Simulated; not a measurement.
# Hf2Au, PBE: a self-consistent calculation at fixed positions

Program: an electronic-structure code (development build), plane waves with its own PAW datasets. The cell is strained, with displaced atoms. It was generated, and needn't be a real material.

## Input

Lengths are in Å, energies in eV and positions fractional. Keys for the starting density, mixing and convergence are left out.

```yaml
crystal:
  lattice:
    - [0.046191, 3.246983, 0.023513]
    - [3.109944, 0.046191, -0.010889]
    - [1.597625, 1.604357, -5.722847]
  atoms:
    - { symbol: Hf, position: [0.441267, 0.374494, 0.287054] }
    - { symbol: Hf, position: [0.720447, 0.648374, 0.669081] }
    - { symbol: Au, position: [0.966459, 0.890542, 0.020694] }
kpoints:
  mp_grid: { grid: [6, 6, 3], shift: [0.5, 0.5, 0.0] }
magnetization:
  spin_polarized: false
scf:
  occupations: { method: fermi_dirac }
  lower_state_search: "off"
hamiltonian:
  pseudopotentials: { kind: paw }
  xc: pbe
basis:
  ecutwfc: 420
```

## Result

- Free energy: -44592.0004 eV per cell, -14864.0001 eV per atom (its zero depends on the PAW datasets)
- Energy extrapolated to zero smearing: -44591.9783 eV per cell
- Valence electrons: 71
- k-points at the start of the run: 54
- Spin: not polarised

Electrons near each atom are the smooth valence density's integral over a sphere (radii in Å: Hf 1.40, Au 1.40). The spheres may overlap, only waves up to 11 Å⁻¹ are summed, and the values aren't ionic charges.

| Atom | Electrons |
|---|---|
| Hf 1 | 24.34 |
| Hf 2 | 24.00 |
| Au 3 | 18.29 |

Long-wave Fourier components of the smooth valence density, as its integral over the cell times exp(-iG·r), in electrons:

| h k l | d, Å | Re | Im |
|---|---|---|---|
| 0 0 1 | 5.729 | -0.19 | -4.44 |
| 1 0 0 | 3.135 | -8.11 | 13.7 |
| 1 0 1 | 3.111 | -4.03 | 7.30 |
| 0 1 1 | 3.006 | -6.39 | 5.21 |
| 0 1 0 | 2.995 | -13.6 | 9.06 |
| 0 0 2 | 2.864 | -13.0 | -9.67 |
| 1 0 -1 | 2.491 | 31.9 | -14.0 |
| 1 0 2 | 2.455 | 38.1 | -7.25 |
| 0 1 2 | 2.420 | 37.0 | 9.77 |
| 0 1 -1 | 2.402 | 33.2 | 0.99 |
| 1 1 1 | 2.279 | 30.7 | -5.71 |
| 1 -1 0 | 2.213 | 31.8 | -15.2 |
| 1 1 0 | 2.121 | 1.19 | 8.36 |
| 1 1 2 | 2.114 | -7.21 | 8.75 |

This state isn't known to be the ground state.
